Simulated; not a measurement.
# Lu2I2O2, r2SCAN: a self-consistent calculation at fixed positions

Program: an electronic-structure code (development build), plane waves with its own PAW datasets. The cell is strained, with displaced atoms. It was generated, and needn't be a real material.

## Input

Lengths are in Å, energies in eV and positions fractional. Keys for the starting density, mixing and convergence are left out.

```yaml
crystal:
  lattice:
    - [3.725548, 0.045456, -0.084073]
    - [0.045456, 3.92024, -0.058049]
    - [-0.20022, -0.138242, 8.726527]
  atoms:
    - { symbol: Lu, position: [0.794575, 0.776551, 0.39559] }
    - { symbol: Lu, position: [0.252425, 0.269153, 0.649384] }
    - { symbol: I, position: [0.240608, 0.257091, 0.191873] }
    - { symbol: I, position: [0.707918, 0.723375, 0.824157] }
    - { symbol: O, position: [0.827425, 0.256816, 0.487321] }
    - { symbol: O, position: [0.297257, 0.701203, 0.487608] }
kpoints:
  mp_grid: { grid: [5, 5, 2], shift: [0.5, 0.0, 0.5] }
magnetization:
  spin_polarized: false
scf:
  occupations: { method: methfessel_paxton, width: 0.0437 }
  lower_state_search: "off"
hamiltonian:
  pseudopotentials: { kind: paw }
  xc: r2scan
basis:
  ecutwfc: 500
```

## Result

- Free energy: -45690.7654 eV per cell, -7615.1276 eV per atom (its zero depends on the PAW datasets)
- Energy extrapolated to zero smearing: -45690.7654 eV per cell
- Valence electrons: 96
- k-points at the start of the run: 25
- Spin: not polarised

Electrons near each atom are the smooth valence density's integral over a sphere (radii in Å: Lu 1.40, I 1.40, O 0.95). The spheres may overlap, only waves up to 11 Å⁻¹ are summed, and the values aren't ionic charges.

| Atom | Electrons |
|---|---|
| Lu 1 | 23.40 |
| Lu 2 | 22.99 |
| I 3 | 15.21 |
| I 4 | 15.23 |
| O 5 | 5.85 |
| O 6 | 5.84 |

Long-wave Fourier components of the smooth valence density, as its integral over the cell times exp(-iG·r), in electrons:

| h k l | d, Å | Re | Im |
|---|---|---|---|
| 0 0 1 | 8.717 | -31.5 | 2.90 |
| 0 0 2 | 4.359 | -7.67 | 3.63 |
| 0 1 0 | 3.918 | -3.51 | -0.53 |
| 1 0 0 | 3.722 | 3.46 | -1.53 |
| 0 1 -1 | 3.614 | -5.63 | 2.38 |
| 0 1 1 | 3.534 | 4.76 | -7.36 |
| 1 0 -1 | 3.480 | -11.2 | 4.79 |
| 1 0 1 | 3.369 | -0.38 | -8.62 |
| 0 1 -2 | 2.958 | 48.2 | 7.35 |
| 0 0 3 | 2.906 | -4.53 | -9.62 |
| 1 0 -2 | 2.895 | 49.1 | 8.10 |
| 0 1 2 | 2.872 | -44.9 | 13.9 |
| 1 0 2 | 2.769 | -41.3 | 12.7 |
| 1 1 0 | 2.730 | -40.4 | 3.07 |

This state isn't known to be the ground state.
